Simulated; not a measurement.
# Bi4S6Te2, PBE: a self-consistent calculation at fixed positions

Program: an electronic-structure code (development build), plane waves with its own PAW datasets. The cell is a known structure type with other elements put in, then strained and with its atoms displaced. It was generated, and needn't be a real material.

## Input

Lengths are in Å, energies in eV and positions fractional. Keys for the starting density, mixing and convergence are left out.

```yaml
crystal:
  lattice:
    - [3.580197, 6.10718, 0.033506]
    - [3.683795, -6.167931, -0.012079]
    - [3.38648, -0.056108, -7.271172]
  atoms:
    - { symbol: Bi, position: [0.493897, 0.934182, 0.868079] }
    - { symbol: Bi, position: [0.958668, 0.495517, 0.361095] }
    - { symbol: S, position: [0.794474, 0.042969, 0.567331] }
    - { symbol: S, position: [0.059626, 0.833075, 0.068605] }
    - { symbol: Bi, position: [0.169109, 0.278493, 0.908725] }
    - { symbol: Bi, position: [0.24121, 0.14639, 0.398772] }
    - { symbol: Te, position: [0.583348, 0.798335, 0.404732] }
    - { symbol: Te, position: [0.80059, 0.604804, 0.913618] }
    - { symbol: S, position: [0.757144, 0.233276, 0.034871] }
    - { symbol: S, position: [0.198418, 0.729186, 0.523919] }
    - { symbol: S, position: [0.493374, 0.416566, 0.58825] }
    - { symbol: S, position: [0.418859, 0.524934, 0.102232] }
kpoints:
  mp_grid: { grid: [3, 3, 3], shift: [0.0, 0.0, 0.5] }
magnetization:
  spin_polarized: false
scf:
  occupations: { method: fermi_dirac }
  lower_state_search: "off"
hamiltonian:
  pseudopotentials: { kind: paw }
  xc: pbe
basis:
  ecutwfc: 420
```

## Result

- Free energy: -68954.6154 eV per cell, -5746.2180 eV per atom (its zero depends on the PAW datasets)
- Energy extrapolated to zero smearing: -68954.4725 eV per cell
- Valence electrons: 128
- k-points at the start of the run: 14
- Spin: not polarised

Electrons near each atom are the smooth valence density's integral over a sphere (radii in Å: Bi 1.40, S 1.32, Te 1.40). The spheres may overlap, only waves up to 11 Å⁻¹ are summed, and the values aren't ionic charges.

| Atom | Electrons |
|---|---|
| Bi 1 | 12.75 |
| Bi 2 | 12.76 |
| S 3 | 5.37 |
| S 4 | 5.31 |
| Bi 5 | 12.70 |
| Bi 6 | 12.70 |
| Te 7 | 14.06 |
| Te 8 | 14.05 |
| S 9 | 5.24 |
| S 10 | 5.32 |
| S 11 | 5.25 |
| S 12 | 5.28 |

Long-wave Fourier components of the smooth valence density, as its integral over the cell times exp(-iG·r), in electrons:

| h k l | d, Å | Re | Im |
|---|---|---|---|
| 0 0 1 | 7.281 | 1.01 | -2.49 |
| 1 -1 0 | 6.137 | 3.05 | 3.65 |
| 0 1 0 | 5.838 | -4.43 | 5.13 |
| 1 0 0 | 5.779 | -2.66 | -0.11 |
| 0 1 1 | 5.720 | -3.89 | 1.54 |
| 1 0 1 | 5.635 | 0.36 | -2.05 |
| 1 -1 -1 | 4.710 | 1.29 | -7.68 |
| 1 -1 1 | 4.675 | 0.88 | -6.71 |
| 0 1 -1 | 3.897 | -6.75 | -7.50 |
| 1 0 -1 | 3.889 | 6.57 | 10.4 |
| 0 1 2 | 3.793 | -3.22 | 2.22 |
| 1 0 2 | 3.759 | 1.69 | 2.07 |
| 0 0 2 | 3.640 | 26.3 | 41.6 |
| 1 1 1 | 3.629 | -4.26 | -1.54 |

This state isn't known to be the ground state.
